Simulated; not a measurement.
# BSi, r2SCAN: a self-consistent calculation at fixed positions

Program: an electronic-structure code (development build), plane waves with its own PAW datasets. The cell is a known structure type with other elements put in, then strained and with its atoms displaced. It was generated, and needn't be a real material.

## Input

Lengths are in Å, energies in eV and positions fractional. Keys for the starting density, mixing and convergence are left out.

```yaml
crystal:
  lattice:
    - [0.020401, 2.232935, 2.204644]
    - [2.235633, 0.009058, 2.215988]
    - [2.238031, 2.246676, 0.00666]
  atoms:
    - { symbol: B, position: [0.025341, 0.957873, 0.982146] }
    - { symbol: Si, position: [0.242384, 0.184687, 0.300721] }
kpoints:
  mp_grid: { grid: [7, 7, 7], shift: [0.5, 0.0, 0.0] }
magnetization:
  spin_polarized: false
scf:
  occupations: { method: fermi_dirac }
  lower_state_search: "off"
hamiltonian:
  pseudopotentials: { kind: paw }
  xc: r2scan
basis:
  ecutwfc: 500
```

## Result

- Free energy: -794.2452 eV per cell, -397.1226 eV per atom (its zero depends on the PAW datasets)
- Energy extrapolated to zero smearing: -794.2316 eV per cell
- Valence electrons: 7
- k-points at the start of the run: 172
- Spin: not polarised

Electrons near each atom are the smooth valence density's integral over a sphere (radii in Å: B 1.15, Si 1.40). The spheres may overlap, only waves up to 11 Å⁻¹ are summed, and the values aren't ionic charges.

| Atom | Electrons |
|---|---|
| B 1 | 3.43 |
| Si 2 | 4.25 |

Long-wave Fourier components of the smooth valence density, as its integral over the cell times exp(-iG·r), in electrons:

| h k l | d, Å | Re | Im |
|---|---|---|---|
| 1 1 1 | 2.581 | 1.09 | 0.89 |
| 0 0 1 | 2.570 | 0.94 | -0.39 |
| 0 1 0 | 2.567 | 1.40 | -0.26 |
| 1 0 0 | 2.549 | 1.20 | -0.80 |
| 1 0 1 | 2.235 | 0.53 | 0.08 |
| 0 1 1 | 2.227 | 0.45 | 0.30 |
| 1 1 0 | 2.207 | 0.55 | -0.07 |
| 1 1 2 | 1.586 | -0.19 | 0.07 |
| 0 1 -1 | 1.572 | -0.11 | -0.15 |
| 1 0 -1 | 1.561 | -0.15 | -0.10 |
| 2 1 2 | 1.350 | -0.08 | 0.22 |
| 1 0 2 | 1.349 | -0.24 | -0.15 |
| 1 2 2 | 1.349 | -0.16 | 0.18 |
| 1 -1 1 | 1.344 | 0.05 | 0.22 |

This state isn't known to be the ground state.
